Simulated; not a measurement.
# Sb4Nd3Pt7, r2SCAN: a self-consistent calculation at fixed positions

Program: an electronic-structure code (development build), plane waves with its own PAW datasets. The cell is strained, with displaced atoms. It was generated, and needn't be a real material.

## Input

Lengths are in Å, energies in eV and positions fractional. Keys for the starting density, mixing and convergence are left out.

```yaml
crystal:
  lattice:
    - [0.01037, 4.363524, 0.039082]
    - [8.350011, -2.161906, -0.022051]
    - [-1.814956, 2.104086, -8.158025]
  atoms:
    - { symbol: Sb, position: [0.341964, 0.152033, 0.403156] }
    - { symbol: Sb, position: [0.648821, 0.867325, 0.57234] }
    - { symbol: Nd, position: [0.172255, 0.639349, 0.298197] }
    - { symbol: Nd, position: [0.846185, 0.33103, 0.674889] }
    - { symbol: Nd, position: [0.54689, 0.999836, 0.991162] }
    - { symbol: Pt, position: [0.200924, 0.049806, 0.674229] }
    - { symbol: Pt, position: [0.822413, 0.942916, 0.291974] }
    - { symbol: Pt, position: [0.372717, 0.615321, 0.82094] }
    - { symbol: Pt, position: [0.619308, 0.419274, 0.136269] }
    - { symbol: Pt, position: [0.032169, 0.678654, 0.641552] }
    - { symbol: Pt, position: [0.986035, 0.286747, 0.33776] }
    - { symbol: Pt, position: [0.484839, 0.495978, 0.526453] }
    - { symbol: Sb, position: [0.152011, 0.32086, 0.964479] }
    - { symbol: Sb, position: [0.890719, 0.651059, 0.976088] }
kpoints:
  mp_grid: { grid: [4, 3, 3], shift: [0.5, 0.0, 0.5] }
magnetization:
  spin_polarized: false
scf:
  occupations: { method: cold, width: 0.1759 }
hamiltonian:
  pseudopotentials: { kind: paw }
  xc: r2scan
basis:
  ecutwfc: 500
```

## Result

- Free energy: -135790.1920 eV per cell, -9699.2994 eV per atom (its zero depends on the PAW datasets)
- Energy extrapolated to zero smearing: -135790.1040 eV per cell
- Valence electrons: 228
- k-points at the start of the run: 18
- Spin: not polarised

Electrons near each atom are the smooth valence density's integral over a sphere (radii in Å: Sb 1.40, Nd 1.40, Pt 1.40). The spheres may overlap, only waves up to 11 Å⁻¹ are summed, and the values aren't ionic charges.

| Atom | Electrons |
|---|---|
| Sb 1 | 13.42 |
| Sb 2 | 13.26 |
| Nd 3 | 11.55 |
| Nd 4 | 11.64 |
| Nd 5 | 11.41 |
| Pt 6 | 17.10 |
| Pt 7 | 17.05 |
| Pt 8 | 17.49 |
| Pt 9 | 17.15 |
| Pt 10 | 17.18 |
| Pt 11 | 17.19 |
| Pt 12 | 17.17 |
| Sb 13 | 13.23 |
| Sb 14 | 13.52 |

Long-wave Fourier components of the smooth valence density, as its integral over the cell times exp(-iG·r), in electrons:

| h k l | d, Å | Re | Im |
|---|---|---|---|
| 0 0 1 | 8.177 | -23.3 | 5.84 |
| 0 1 0 | 8.156 | -21.8 | -1.54 |
| 0 1 -1 | 6.526 | 7.90 | 7.04 |
| 0 1 1 | 5.235 | -34.8 | -5.30 |
| 1 0 0 | 4.157 | 7.27 | -4.41 |
| 1 -1 1 | 4.120 | -4.34 | -7.83 |
| 0 0 2 | 4.089 | 0.86 | -4.31 |
| 0 2 0 | 4.078 | 10.6 | -7.21 |
| 1 -1 0 | 4.043 | 9.92 | 6.42 |
| 0 1 -2 | 4.021 | -18.8 | -7.44 |
| 0 2 -1 | 4.014 | -22.5 | 2.43 |
| 1 0 1 | 4.012 | 17.2 | 3.06 |
| 1 0 -1 | 3.460 | -21.1 | 8.61 |
| 1 1 0 | 3.437 | -7.43 | 3.05 |

This state isn't known to be the ground state.
